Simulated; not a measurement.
# Ta6Au2, a composed functional: a self-consistent calculation at fixed positions

Program: an electronic-structure code (development build), plane waves with its own PAW datasets. The cell matches entry 1510309 of the Crystallography Open Database, at 1.007 times its volume per atom.

## Input

Lengths are in Å, energies in eV and positions fractional. Keys for the starting density, mixing and convergence are left out.

```yaml
crystal:
  lattice:
    - [5.231946, 0.0, 0.0]
    - [0.0, 5.231946, 0.0]
    - [0.0, 0.0, 5.231946]
  atoms:
    - { symbol: Ta, position: [0.25, 0.0, 0.5] }
    - { symbol: Ta, position: [0.5, 0.75, 0.0] }
    - { symbol: Ta, position: [0.75, 0.0, 0.5] }
    - { symbol: Ta, position: [0.5, 0.25, 0.0] }
    - { symbol: Ta, position: [0.0, 0.5, 0.75] }
    - { symbol: Ta, position: [0.0, 0.5, 0.25] }
    - { symbol: Au, position: [0.0, 0.0, 0.0] }
    - { symbol: Au, position: [0.5, 0.5, 0.5] }
kpoints:
  mp_grid: { grid: [4, 4, 4], shift: [0.5, 0.5, 0.5] }
magnetization:
  spin_polarized: false
scf:
  occupations: { method: fermi_dirac }
  lower_state_search: "off"
hamiltonian:
  pseudopotentials: { kind: paw }
  xc: { exchange: rpbe, correlation: pbe }
basis:
  ecutwfc: 420
```

## Result

- Free energy: -85996.1877 eV per cell, -10749.5235 eV per atom (its zero depends on the PAW datasets)
- Energy extrapolated to zero smearing: -85996.0174 eV per cell
- Valence electrons: 116
- k-points at the start of the run: 4
- Spin: not polarised

Electrons near each atom are the smooth valence density's integral over a sphere (radii in Å: Ta 1.40, Au 1.40). The spheres may overlap, only waves up to 11 Å⁻¹ are summed, and the values aren't ionic charges.

| Atom | Electrons |
|---|---|
| Ta 1 | 11.29 |
| Ta 2 | 11.29 |
| Ta 3 | 11.29 |
| Ta 4 | 11.29 |
| Ta 5 | 11.29 |
| Ta 6 | 11.29 |
| Au 7 | 18.12 |
| Au 8 | 18.12 |

Long-wave Fourier components of the smooth valence density, as its integral over the cell times exp(-iG·r), in electrons:

| h k l | d, Å | Re | Im |
|---|---|---|---|
| 0 1 1 | 3.700 | 11.0 | 0.00 |
| 0 1 -1 | 3.700 | 11.0 | 0.00 |
| 1 0 1 | 3.700 | 11.0 | 0.00 |
| 1 0 -1 | 3.700 | 11.0 | 0.00 |
| 1 1 0 | 3.700 | 11.0 | 0.00 |
| 1 -1 0 | 3.700 | 11.0 | 0.00 |
| 0 0 2 | 2.616 | 31.6 | 0.00 |
| 0 2 0 | 2.616 | 31.6 | 0.00 |
| 2 0 0 | 2.616 | 31.6 | 0.00 |
| 0 1 2 | 2.340 | 18.2 | 0.00 |
| 0 1 -2 | 2.340 | 18.2 | 0.00 |
| 0 2 1 | 2.340 | -18.2 | 0.00 |
| 0 2 -1 | 2.340 | -18.2 | 0.00 |
| 1 0 2 | 2.340 | -18.2 | 0.00 |

This state isn't known to be the ground state.
